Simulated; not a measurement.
# Se15SPt8, PBE: a self-consistent calculation at fixed positions

Program: an electronic-structure code (development build), plane waves with its own PAW datasets. The cell is a crystal's, with a point defect. It was generated, and needn't be a real material.

## Input

Lengths are in Å, energies in eV and positions fractional. Keys for the starting density, mixing and convergence are left out.

```yaml
crystal:
  lattice:
    - [7.61416, 0.009015, 0.035112]
    - [0.031502, 6.57092, 5.207621]
    - [0.015887, -6.349338, 4.923261]
  atoms:
    - { symbol: Se, position: [0.493033, 0.803417, 0.484105] }
    - { symbol: Se, position: [0.246225, 0.074261, 0.249544] }
    - { symbol: Se, position: [0.969506, 0.777088, 0.463806] }
    - { symbol: Se, position: [0.979989, 0.325476, 0.959865] }
    - { symbol: Se, position: [0.749409, 0.058259, 0.213133] }
    - { symbol: Se, position: [0.753277, 0.536143, 0.732012] }
    - { symbol: Se, position: [0.534326, 0.307665, 0.989136] }
    - { symbol: Se, position: [0.27408, 0.551971, 0.724543] }
    - { symbol: Se, position: [0.739714, 0.467707, 0.272381] }
    - { symbol: Se, position: [0.487924, 0.710534, 0.032367] }
    - { symbol: Se, position: [0.275723, 0.472407, 0.283906] }
    - { symbol: Se, position: [0.252515, 0.943566, 0.772711] }
    - { symbol: Se, position: [0.003886, 0.727146, 0.046294] }
    - { symbol: Se, position: [0.975949, 0.209648, 0.546572] }
    - { symbol: Se, position: [0.750744, 0.940904, 0.803273] }
    - { symbol: S, position: [0.52755, 0.223453, 0.536654] }
    - { symbol: Pt, position: [0.019536, 0.956392, 0.978408] }
    - { symbol: Pt, position: [0.512833, 0.009135, 0.016333] }
    - { symbol: Pt, position: [0.49832, 0.507175, 0.529608] }
    - { symbol: Pt, position: [0.236311, 0.741793, 0.253239] }
    - { symbol: Pt, position: [0.035965, 0.475137, 0.497445] }
    - { symbol: Pt, position: [0.733961, 0.741519, 0.240133] }
    - { symbol: Pt, position: [0.7442, 0.265779, 0.71409] }
    - { symbol: Pt, position: [0.251936, 0.270491, 0.758975] }
kpoints:
  mp_grid: { grid: [3, 3, 3], shift: [0.0, 0.0, 0.5] }
magnetization:
  spin_polarized: false
scf:
  occupations: { method: fermi_dirac }
  lower_state_search: "off"
hamiltonian:
  pseudopotentials: { kind: paw }
  xc: pbe
basis:
  ecutwfc: 420
```

## Result

- Free energy: -183124.4003 eV per cell, -7630.1833 eV per atom (its zero depends on the PAW datasets)
- Energy extrapolated to zero smearing: -183124.2612 eV per cell
- Valence electrons: 390
- k-points at the start of the run: 14
- Spin: not polarised

Electrons near each atom are the smooth valence density's integral over a sphere (radii in Å: Se 1.40, S 1.32, Pt 1.40). The spheres may overlap, only waves up to 11 Å⁻¹ are summed, and the values aren't ionic charges.

| Atom | Electrons |
|---|---|
| Se 1 | 14.91 |
| Se 2 | 14.81 |
| Se 3 | 14.95 |
| Se 4 | 14.87 |
| Se 5 | 14.98 |
| Se 6 | 15.20 |
| Se 7 | 14.89 |
| Se 8 | 15.25 |
| Se 9 | 14.98 |
| Se 10 | 15.04 |
| Se 11 | 15.12 |
| Se 12 | 14.97 |
| Se 13 | 15.52 |
| Se 14 | 15.37 |
| Se 15 | 15.01 |
| S 16 | 5.51 |
| Pt 17 | 17.27 |
| Pt 18 | 17.06 |
| Pt 19 | 17.21 |
| Pt 20 | 17.11 |
| Pt 21 | 17.02 |
| Pt 22 | 17.12 |
| Pt 23 | 17.58 |
| Pt 24 | 16.86 |

Long-wave Fourier components of the smooth valence density, as its integral over the cell times exp(-iG·r), in electrons:

| h k l | d, Å | Re | Im |
|---|---|---|---|
| 0 1 0 | 8.142 | -14.6 | 14.1 |
| 0 0 1 | 7.802 | 8.61 | 0.63 |
| 1 0 0 | 7.614 | 2.88 | 4.55 |
| 0 1 -1 | 6.455 | 4.15 | 5.76 |
| 1 1 0 | 5.585 | 12.0 | -2.97 |
| 1 -1 0 | 5.537 | -1.50 | 8.18 |
| 1 0 1 | 5.465 | -8.02 | 9.31 |
| 1 0 -1 | 5.433 | -7.69 | 2.34 |
| 0 1 1 | 5.062 | 93.4 | -2.74 |
| 1 1 -1 | 4.929 | -10.3 | 6.78 |
| 1 -1 1 | 4.919 | -8.62 | -17.7 |
| 1 1 1 | 4.233 | 7.12 | 20.7 |
| 1 -1 -1 | 4.197 | 3.58 | -18.2 |
| 0 2 0 | 4.071 | 2.36 | 19.7 |

This state isn't known to be the ground state.
